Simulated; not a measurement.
# CoO2H2P, a composed functional: a self-consistent calculation at fixed positions

Program: an electronic-structure code (development build), plane waves with its own PAW datasets. The cell is a crystal's, with a point defect. It was generated, and needn't be a real material.

## Input

Lengths are in Å, energies in eV and positions fractional. Keys for the starting density, mixing and convergence are left out.

```yaml
crystal:
  lattice:
    - [3.586905, -0.020069, 0.00575]
    - [-1.810833, 3.130172, -0.000242]
    - [0.008397, 0.00444, 5.255911]
  atoms:
    - { symbol: Co, position: [0.02461, 0.989435, 0.990646], spin: 3.0 }
    - { symbol: O, position: [0.353597, 0.696884, 0.210703], spin: 0.0 }
    - { symbol: O, position: [0.697689, 0.33037, 0.773751], spin: 0.0 }
    - { symbol: H, position: [0.349648, 0.694654, 0.444603], spin: 0.0 }
    - { symbol: H, position: [0.671714, 0.343252, 0.567094], spin: 0.0 }
    - { symbol: P, position: [0.841857, 0.857602, 0.4984], spin: 0.0 }
kpoints:
  mp_grid: { grid: [4, 4, 2], shift: [0, 0, 0] }
magnetization:
  spin_polarized: true
scf:
  occupations: { method: fermi_dirac }
hamiltonian:
  pseudopotentials: { kind: paw }
  xc:
    exchange: pbe
    correlation: pbe
    exx: { coeff: 0.437, omega: 0.287 }
total_charge: -1
basis:
  ecutwfc: 420
```

## Result

The hybrid ran on the mesh above. Its free energy and density were then corrected to a 6×6×4 mesh, by adding the change that a PBE run showed between the two meshes.

- Free energy: -7031.4657 eV per cell, -1171.9110 eV per atom (its zero depends on the PAW datasets)
- Valence electrons: 37
- k-points at the start of the run: 20
- Spin: collinear
- Total spin moment of the cell: about 2.4 μB

Electrons near each atom are the smooth valence density's integral over a sphere (radii in Å: Co 1.39, O 0.95, H 0.66, P 1.39). The spheres may overlap, only waves up to 11 Å⁻¹ are summed, and the values aren't ionic charges. The spin moments are the program's own, from other spheres that don't overlap.

| Atom | Electrons | Spin moment, μB |
|---|---|---|
| Co 1 | 15.95 | 2.56 |
| O 2 | 5.73 | 0.00 |
| O 3 | 5.79 | 0.02 |
| H 4 | 0.76 | 0.00 |
| H 5 | 0.89 | 0.00 |
| P 6 | 4.81 | -0.01 |

Long-wave Fourier components of the smooth valence density, as its integral over the cell times exp(-iG·r), in electrons:

| h k l | d, Å | Re | Im |
|---|---|---|---|
| 0 0 1 | 5.256 | 12.1 | 0.99 |
| 1 -1 0 | 3.125 | 8.08 | -2.16 |
| 0 1 0 | 3.120 | 9.55 | 2.74 |
| 1 0 0 | 3.095 | 8.59 | 0.27 |
| 1 -1 1 | 2.688 | 16.3 | -2.22 |
| 0 1 1 | 2.685 | 18.4 | 0.08 |
| 1 -1 -1 | 2.684 | 2.83 | -2.47 |
| 0 1 -1 | 2.681 | 3.04 | 0.09 |
| 1 0 1 | 2.671 | 3.31 | -1.40 |
| 1 0 -1 | 2.663 | 17.8 | -4.80 |
| 0 0 2 | 2.628 | 5.98 | 0.59 |
| 1 -1 2 | 2.013 | 14.9 | -0.76 |
| 0 1 2 | 2.012 | 13.6 | 2.29 |
| 1 -1 -2 | 2.009 | 11.1 | -3.43 |

This state isn't known to be the ground state.
